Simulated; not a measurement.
# F6RbAgCs2, r2SCAN: a self-consistent calculation at fixed positions

Program: an electronic-structure code (development build), plane waves with its own PAW datasets. The cell is a known structure type with other elements put in, then strained and with its atoms displaced. It was generated, and needn't be a real material.

## Input

Lengths are in Å, energies in eV and positions fractional. Keys for the starting density, mixing and convergence are left out.

```yaml
crystal:
  lattice:
    - [0.079779, 4.302654, 4.566265]
    - [4.672542, -0.019292, 4.665336]
    - [4.703736, 4.432918, -0.050486]
  atoms:
    - { symbol: F, position: [0.745242, 0.248548, 0.216257] }
    - { symbol: F, position: [0.21588, 0.791888, 0.196271] }
    - { symbol: F, position: [0.176528, 0.818509, 0.787254] }
    - { symbol: F, position: [0.816888, 0.199051, 0.730985] }
    - { symbol: F, position: [0.219969, 0.238442, 0.759249] }
    - { symbol: F, position: [0.75329, 0.805071, 0.237095] }
    - { symbol: Rb, position: [0.517481, 0.48452, 0.489438] }
    - { symbol: Ag, position: [0.009956, 0.003344, 0.002403] }
    - { symbol: Cs, position: [0.274828, 0.235618, 0.241327] }
    - { symbol: Cs, position: [0.772934, 0.7407, 0.758445] }
kpoints:
  mp_grid: { grid: [4, 4, 4], shift: [0.5, 0.5, 0.5] }
magnetization:
  spin_polarized: false
scf:
  occupations: { method: cold, width: 0.1298 }
  lower_state_search: "off"
hamiltonian:
  pseudopotentials: { kind: paw }
  xc: r2scan
basis:
  ecutwfc: 500
```

## Result

- Free energy: -27116.0274 eV per cell, -2711.6027 eV per atom (its zero depends on the PAW datasets)
- Energy extrapolated to zero smearing: -27116.0244 eV per cell
- Valence electrons: 88
- k-points at the start of the run: 32
- Spin: not polarised

Electrons near each atom are the smooth valence density's integral over a sphere (radii in Å: F 0.96, Rb 1.40, Ag 1.40, Cs 1.40). The spheres may overlap, only waves up to 11 Å⁻¹ are summed, and the values aren't ionic charges.

| Atom | Electrons |
|---|---|
| F 1 | 6.72 |
| F 2 | 6.82 |
| F 3 | 6.76 |
| F 4 | 6.70 |
| F 5 | 6.73 |
| F 6 | 6.72 |
| Rb 7 | 7.59 |
| Ag 8 | 18.90 |
| Cs 9 | 6.69 |
| Cs 10 | 6.69 |

Long-wave Fourier components of the smooth valence density, as its integral over the cell times exp(-iG·r), in electrons:

| h k l | d, Å | Re | Im |
|---|---|---|---|
| 0 0 1 | 5.339 | 15.3 | -0.37 |
| 0 1 0 | 5.286 | 18.9 | -1.93 |
| 1 1 1 | 5.255 | 16.5 | -1.63 |
| 1 0 0 | 5.133 | 17.4 | 0.21 |
| 0 1 1 | 4.647 | 24.4 | 3.79 |
| 1 1 0 | 4.639 | 24.1 | -0.40 |
| 1 0 1 | 4.375 | 24.7 | 2.85 |
| 1 2 1 | 3.301 | 15.4 | 4.97 |
| 1 0 -1 | 3.265 | 13.6 | -9.59 |
| 0 1 -1 | 3.237 | 14.5 | 2.00 |
| 1 1 2 | 3.226 | 15.1 | -6.07 |
| 1 -1 0 | 3.147 | 16.3 | -3.68 |
| 2 1 1 | 3.131 | 13.5 | -1.68 |
| 1 2 0 | 2.811 | 7.62 | -1.11 |

This state isn't known to be the ground state.
